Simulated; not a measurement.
# HgAs2O6, PBE: a self-consistent calculation at fixed positions

Program: an electronic-structure code (development build), plane waves with its own PAW datasets. The cell matches entry 8101392 of the Crystallography Open Database, at 1.000 times its volume per atom.

## Input

Lengths are in Å, energies in eV and positions fractional. Keys for the starting density, mixing and convergence are left out.

```yaml
crystal:
  lattice:
    - [4.84987, 0.0, 0.0]
    - [-2.424935, 4.200114, 0.0]
    - [0.0, 0.0, 4.984961]
  atoms:
    - { symbol: Hg, position: [0.0, 0.0, 0.0] }
    - { symbol: As, position: [0.3333, 0.6667, 0.5] }
    - { symbol: As, position: [0.6667, 0.3333, 0.5] }
    - { symbol: O, position: [0.38, 0.0, 0.2955] }
    - { symbol: O, position: [0.0, 0.38, 0.2955] }
    - { symbol: O, position: [0.62, 0.62, 0.2955] }
    - { symbol: O, position: [0.0, 0.62, 0.7045] }
    - { symbol: O, position: [0.62, 0.0, 0.7045] }
    - { symbol: O, position: [0.38, 0.38, 0.7045] }
kpoints:
  mp_grid: { grid: [4, 4, 4], shift: [0.0, 0.0, 0.0] }
magnetization:
  spin_polarized: false
scf:
  occupations: { method: fermi_dirac, width: 0.1438 }
  lower_state_search: "off"
hamiltonian:
  pseudopotentials: { kind: paw }
  xc: pbe
basis:
  ecutwfc: 420
```

## Result

- Free energy: -26924.1282 eV per cell, -2991.5698 eV per atom (its zero depends on the PAW datasets)
- Energy extrapolated to zero smearing: -26924.1262 eV per cell
- Valence electrons: 86
- k-points at the start of the run: 24
- Spin: not polarised

Electrons near each atom are the smooth valence density's integral over a sphere (radii in Å: Hg 1.40, As 1.40, O 0.95). The spheres may overlap, only waves up to 11 Å⁻¹ are summed, and the values aren't ionic charges.

| Atom | Electrons |
|---|---|
| Hg 1 | 18.39 |
| As 2 | 16.36 |
| As 3 | 16.36 |
| O 4 | 5.80 |
| O 5 | 5.80 |
| O 6 | 5.80 |
| O 7 | 5.80 |
| O 8 | 5.80 |
| O 9 | 5.80 |

Long-wave Fourier components of the smooth valence density, as its integral over the cell times exp(-iG·r), in electrons:

| h k l | d, Å | Re | Im |
|---|---|---|---|
| 0 0 1 | 4.985 | -17.4 | 0.00 |
| 0 1 0 | 4.200 | -0.98 | 0.00 |
| 1 0 0 | 4.200 | -0.98 | 0.00 |
| 1 -1 0 | 4.200 | -0.99 | 0.00 |
| 0 1 1 | 3.212 | 24.5 | 0.00 |
| 0 1 -1 | 3.212 | 24.5 | 0.00 |
| 1 0 1 | 3.212 | 24.5 | 0.00 |
| 1 0 -1 | 3.212 | 24.5 | 0.00 |
| 1 -1 1 | 3.212 | 24.5 | 0.00 |
| 1 -1 -1 | 3.212 | 24.5 | 0.00 |
| 0 0 2 | 2.493 | 8.41 | 0.00 |
| 1 1 0 | 2.425 | 16.5 | 0.00 |
| 1 -2 0 | 2.425 | 16.5 | 0.00 |
| 2 -1 0 | 2.425 | 16.5 | 0.00 |

This state isn't known to be the ground state.
